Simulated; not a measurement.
# YSi, a composed functional: a self-consistent calculation at fixed positions

Program: an electronic-structure code (development build), plane waves with its own PAW datasets. The system is an isolated atom, molecule or cluster in a periodic box.

## Input

Lengths are in Å, energies in eV and positions fractional. Keys for the starting density, mixing and convergence are left out.

```yaml
crystal:
  lattice:
    - [14.796241, 0.0, 0.0]
    - [0.0, 10.981673, 0.0]
    - [0.0, 0.0, 11.380977]
  atoms:
    - { symbol: "Y", position: [0.338356534, 0.528177931, 0.550914179], spin: 1.0 }
    - { symbol: Si, position: [0.661643466, 0.471822069, 0.449085821], spin: 2.0 }
kpoints:
  mp_grid: { grid: [1, 1, 1], shift: [0.0, 0.0, 0.0] }
magnetization:
  spin_polarized: true
scf:
  occupations: { method: fermi_dirac }
hamiltonian:
  pseudopotentials: { kind: paw }
  xc:
    exchange: { pbe: { weight: 1.0, kappa: 1.195, mu: 0.1245 } }
    correlation: pbe
basis:
  ecutwfc: 420
```

## Result

- Free energy: -4401.3134 eV per cell, -2200.6567 eV per atom (its zero depends on the PAW datasets)
- Energy extrapolated to zero smearing: -4401.1967 eV per cell
- Valence electrons: 15
- k-points at the start of the run: 1
- Spin: collinear
- Total spin moment of the cell: about 3.0 μB

Electrons near each atom are the smooth valence density's integral over a sphere (radii in Å: Y 1.40, Si 1.40). The spheres may overlap, only waves up to 11 Å⁻¹ are summed, and the values aren't ionic charges. The spin moments are the program's own, from other spheres that don't overlap.

| Atom | Electrons | Spin moment, μB |
|---|---|---|
| Y 1 | 8.64 | 0.68 |
| Si 2 | 2.59 | 1.93 |

Long-wave Fourier components of the smooth valence density, as its integral over the cell times exp(-iG·r), in electrons:

| h k l | d, Å | Re | Im |
|---|---|---|---|
| 1 0 0 | 14.796 | -7.54 | -5.43 |
| 0 0 1 | 11.381 | -13.1 | 1.97 |
| 0 1 0 | 10.982 | -13.5 | 1.10 |
| 1 0 1 | 9.021 | 10.1 | 3.91 |
| 1 0 -1 | 9.021 | 3.09 | 5.91 |
| 1 1 0 | 8.818 | 8.78 | 4.52 |
| 1 -1 0 | 8.818 | 4.85 | 5.63 |
| 0 1 1 | 7.903 | 11.2 | -2.84 |
| 0 1 -1 | 7.903 | 12.6 | 0.85 |
| 2 0 0 | 7.398 | -5.50 | 5.24 |
| 1 1 1 | 6.971 | -10.6 | -2.88 |
| 1 1 -1 | 6.971 | -4.89 | -5.33 |
| 1 -1 1 | 6.971 | -7.83 | -4.46 |
| 1 -1 -1 | 6.971 | -0.73 | -5.79 |

This state isn't known to be the ground state.
